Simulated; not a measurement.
# Rb2I2TlSc3B, a composed functional: a self-consistent calculation at fixed positions

Program: an electronic-structure code (development build), plane waves with its own PAW datasets. The cell is a stack of two films. It was generated, and needn't be a real material.

## Input

Lengths are in Å, energies in eV and positions fractional. Keys for the starting density, mixing and convergence are left out.

```yaml
crystal:
  lattice:
    - [4.836549, -0.017536, -0.113949]
    - [0.017536, -4.768672, 0.054347]
    - [-0.309506, -0.147617, 13.581415]
  atoms:
    - { symbol: Rb, position: [0.622705, 0.857979, 0.153834] }
    - { symbol: Rb, position: [0.128379, 0.461642, 0.478726] }
    - { symbol: I, position: [0.149008, 0.422547, 0.156836] }
    - { symbol: I, position: [0.665435, 0.891239, 0.471566] }
    - { symbol: Tl, position: [0.127335, 0.270223, 0.726974] }
    - { symbol: Sc, position: [0.594852, 0.264976, 0.882866] }
    - { symbol: Sc, position: [0.09643, 0.787078, 0.878065] }
    - { symbol: Sc, position: [0.591978, 0.784896, 0.733648] }
    - { symbol: B, position: [0.607651, 0.821965, 0.874988] }
kpoints:
  mp_grid: { grid: [4, 4, 2], shift: [0.5, 0.0, 0.5] }
magnetization:
  spin_polarized: false
scf:
  occupations: { method: gaussian, width: 0.1674 }
  lower_state_search: "off"
hamiltonian:
  pseudopotentials: { kind: paw }
  xc: { exchange: { b88: 0.38, rpw86: 0.62 }, correlation: pbesol }
basis:
  ecutwfc: 420
```

## Result

- Free energy: -39882.9282 eV per cell, -4431.4365 eV per atom (its zero depends on the PAW datasets)
- Energy extrapolated to zero smearing: -39882.8926 eV per cell
- Valence electrons: 101
- k-points at the start of the run: 16
- Spin: not polarised

Electrons near each atom are the smooth valence density's integral over a sphere (radii in Å: Rb 1.40, I 1.40, Tl 1.40, Sc 1.40, B 1.15). The spheres may overlap, only waves up to 11 Å⁻¹ are summed, and the values aren't ionic charges.

| Atom | Electrons |
|---|---|
| Rb 1 | 7.49 |
| Rb 2 | 7.50 |
| I 3 | 15.15 |
| I 4 | 15.17 |
| Tl 5 | 11.37 |
| Sc 6 | 9.61 |
| Sc 7 | 9.51 |
| Sc 8 | 9.77 |
| B 9 | 3.06 |

Long-wave Fourier components of the smooth valence density, as its integral over the cell times exp(-iG·r), in electrons:

| h k l | d, Å | Re | Im |
|---|---|---|---|
| 0 0 1 | 13.568 | 3.93 | 14.7 |
| 0 0 2 | 6.784 | -6.21 | 3.04 |
| 1 0 0 | 4.833 | -1.12 | -0.40 |
| 0 1 0 | 4.768 | -0.75 | 6.08 |
| 1 0 -1 | 4.621 | 5.09 | -5.06 |
| 0 1 1 | 4.530 | -7.12 | 2.03 |
| 0 0 3 | 4.523 | -42.0 | -15.4 |
| 1 0 1 | 4.487 | 0.00 | -12.5 |
| 0 1 -1 | 4.467 | -6.92 | -13.4 |
| 1 0 -2 | 4.025 | 6.99 | 17.7 |
| 0 1 2 | 3.943 | -0.18 | 18.3 |
| 0 1 -2 | 3.860 | 12.8 | -3.38 |
| 1 0 2 | 3.852 | -14.1 | 4.39 |
| 1 1 0 | 3.408 | -33.0 | 10.4 |

This state isn't known to be the ground state.
